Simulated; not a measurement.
# Cr2O4, PBE +U: a self-consistent calculation at fixed positions

Program: an electronic-structure code (development build), plane waves with its own PAW datasets. The cell is a known structure type with other elements put in, at an estimated volume. It was generated, and needn't be a real material.

## Input

Lengths are in Å, energies in eV and positions fractional. Keys for the starting density, mixing and convergence are left out.

```yaml
crystal:
  lattice:
    - [4.43594169, 0.0, 0.0]
    - [0.0, 4.43594169, 0.0]
    - [0.0, 0.0, 2.91597371]
  atoms:
    - { symbol: Cr, position: [0.0, 0.0, 0.0], spin: 2.0 }
    - { symbol: Cr, position: [0.5, 0.5, 0.5], spin: -2.0 }
    - { symbol: O, position: [0.304, 0.304, 0.0] }
    - { symbol: O, position: [0.696, 0.696, 0.0] }
    - { symbol: O, position: [0.804, 0.196, 0.5] }
    - { symbol: O, position: [0.196, 0.804, 0.5] }
kpoints:
  mp_grid: { grid: [4, 4, 6], shift: [0.0, 0.0, 0.0] }
magnetization:
  spin_polarized: true
scf:
  occupations: { method: gaussian, width: 0.0135 }
hamiltonian:
  pseudopotentials: { kind: paw }
  xc: pbe
  hubbard:
    projectors: all-electron-ortho-atomic
    sites: [{ species: Cr, l: d, u_eff: 4.76 }]
basis:
  ecutwfc: 420
```

## Result

- Free energy: -9019.1663 eV per cell, -1503.1944 eV per atom (its zero depends on the PAW datasets)
- Energy extrapolated to zero smearing: -9019.1659 eV per cell
- Valence electrons: 52
- k-points at the start of the run: 28
- Spin: collinear
- Total spin moment of the cell: about -4.0 μB

Electrons near each atom are the smooth valence density's integral over a sphere (radii in Å: Cr 1.40, O 0.95). The spheres may overlap, only waves up to 11 Å⁻¹ are summed, and the values aren't ionic charges. The spin moments are the program's own, from other spheres that don't overlap.

| Atom | Electrons | Spin moment, μB |
|---|---|---|
| Cr 1 | 14.66 | -2.11 |
| Cr 2 | 14.66 | -2.11 |
| O 3 | 5.74 | 0.28 |
| O 4 | 5.74 | 0.28 |
| O 5 | 5.74 | 0.28 |
| O 6 | 5.74 | 0.28 |

Long-wave Fourier components of the smooth valence density, as its integral over the cell times exp(-iG·r), in electrons:

| h k l | d, Å | Re | Im |
|---|---|---|---|
| 1 1 0 | 3.137 | 20.9 | 0.00 |
| 1 -1 0 | 3.137 | 20.9 | 0.00 |
| 0 1 1 | 2.437 | 10.8 | 0.00 |
| 0 1 -1 | 2.437 | 10.8 | 0.00 |
| 1 0 1 | 2.437 | 10.8 | 0.00 |
| 1 0 -1 | 2.437 | 10.8 | 0.00 |
| 0 2 0 | 2.218 | 3.92 | 0.00 |
| 2 0 0 | 2.218 | 3.92 | 0.00 |
| 1 1 1 | 2.136 | -11.7 | 0.00 |
| 1 1 -1 | 2.136 | -11.7 | 0.00 |
| 1 -1 1 | 2.136 | 11.7 | 0.00 |
| 1 -1 -1 | 2.136 | 11.7 | 0.00 |
| 1 2 0 | 1.984 | 7.12 | 0.00 |
| 1 -2 0 | 1.984 | -7.13 | 0.00 |

This state isn't known to be the ground state.
